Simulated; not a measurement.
# NaCl6YCs2, r2SCAN with spin-orbit coupling: a self-consistent calculation at fixed positions

Program: an electronic-structure code (development build), plane waves with its own PAW datasets. The cell is a known structure type with other elements put in, at an estimated volume. It was generated, and needn't be a real material.

## Input

Lengths are in Å, energies in eV and positions fractional. Keys for the starting density, mixing and convergence are left out.

```yaml
crystal:
  lattice:
    - [0.0, 5.563508, 5.563508]
    - [5.563508, 0.0, 5.563508]
    - [5.563508, 5.563508, 0.0]
  atoms:
    - { symbol: Na, position: [0.5, 0.5, 0.5] }
    - { symbol: Cl, position: [0.7554, 0.2446, 0.2446] }
    - { symbol: Cl, position: [0.2446, 0.7554, 0.2446] }
    - { symbol: Cl, position: [0.2446, 0.7554, 0.7554] }
    - { symbol: Cl, position: [0.7554, 0.2446, 0.7554] }
    - { symbol: Cl, position: [0.2446, 0.2446, 0.7554] }
    - { symbol: Cl, position: [0.7554, 0.7554, 0.2446] }
    - { symbol: "Y", position: [0.0, 0.0, 0.0] }
    - { symbol: Cs, position: [0.25, 0.25, 0.25] }
    - { symbol: Cs, position: [0.75, 0.75, 0.75] }
kpoints:
  mp_grid: { grid: [3, 3, 3], shift: [0.0, 0.0, 0.0] }
magnetization:
  noncollinear: true
  spin_orbit: true
scf:
  occupations: { method: fermi_dirac }
hamiltonian:
  pseudopotentials: { kind: paw_fr }
  xc: r2scan
basis:
  ecutwfc: 500
```

## Result

- Free energy: -23213.2266 eV per cell, -2321.3227 eV per atom (its zero depends on the PAW datasets)
- Energy extrapolated to zero smearing: -23213.2266 eV per cell
- Valence electrons: 80
- k-points at the start of the run: 4
- Spin: spinor wavefunctions, with every site's spin moment under 0.01 μB

Electrons near each atom are the smooth valence density's integral over a sphere (radii in Å: Na 1.40, Cl 1.28, Y 1.40, Cs 1.40). The spheres may overlap, only waves up to 11 Å⁻¹ are summed, and the values aren't ionic charges.

| Atom | Electrons |
|---|---|
| Na 1 | 8.20 |
| Cl 2 | 6.23 |
| Cl 3 | 6.23 |
| Cl 4 | 6.23 |
| Cl 5 | 6.23 |
| Cl 6 | 6.23 |
| Cl 7 | 6.23 |
| Y 8 | 8.64 |
| Cs 9 | 6.66 |
| Cs 10 | 6.66 |

Long-wave Fourier components of the smooth valence density, as its integral over the cell times exp(-iG·r), in electrons:

| h k l | d, Å | Re | Im |
|---|---|---|---|
| 0 0 1 | 6.424 | 1.90 | 0.00 |
| 0 1 0 | 6.424 | 1.90 | 0.00 |
| 1 0 0 | 6.424 | 1.90 | 0.00 |
| 1 1 1 | 6.424 | 1.90 | 0.00 |
| 0 1 1 | 5.564 | 15.4 | 0.00 |
| 1 0 1 | 5.564 | 15.4 | 0.00 |
| 1 1 0 | 5.564 | 15.4 | 0.00 |
| 1 2 1 | 3.934 | 13.4 | 0.00 |
| 2 1 1 | 3.934 | 13.4 | 0.00 |
| 0 1 -1 | 3.934 | 13.4 | 0.00 |
| 1 0 -1 | 3.934 | 13.4 | 0.00 |
| 1 1 2 | 3.934 | 13.4 | 0.00 |
| 1 -1 0 | 3.934 | 13.4 | 0.00 |
| 0 1 2 | 3.355 | -1.42 | 0.00 |

This state isn't known to be the ground state.
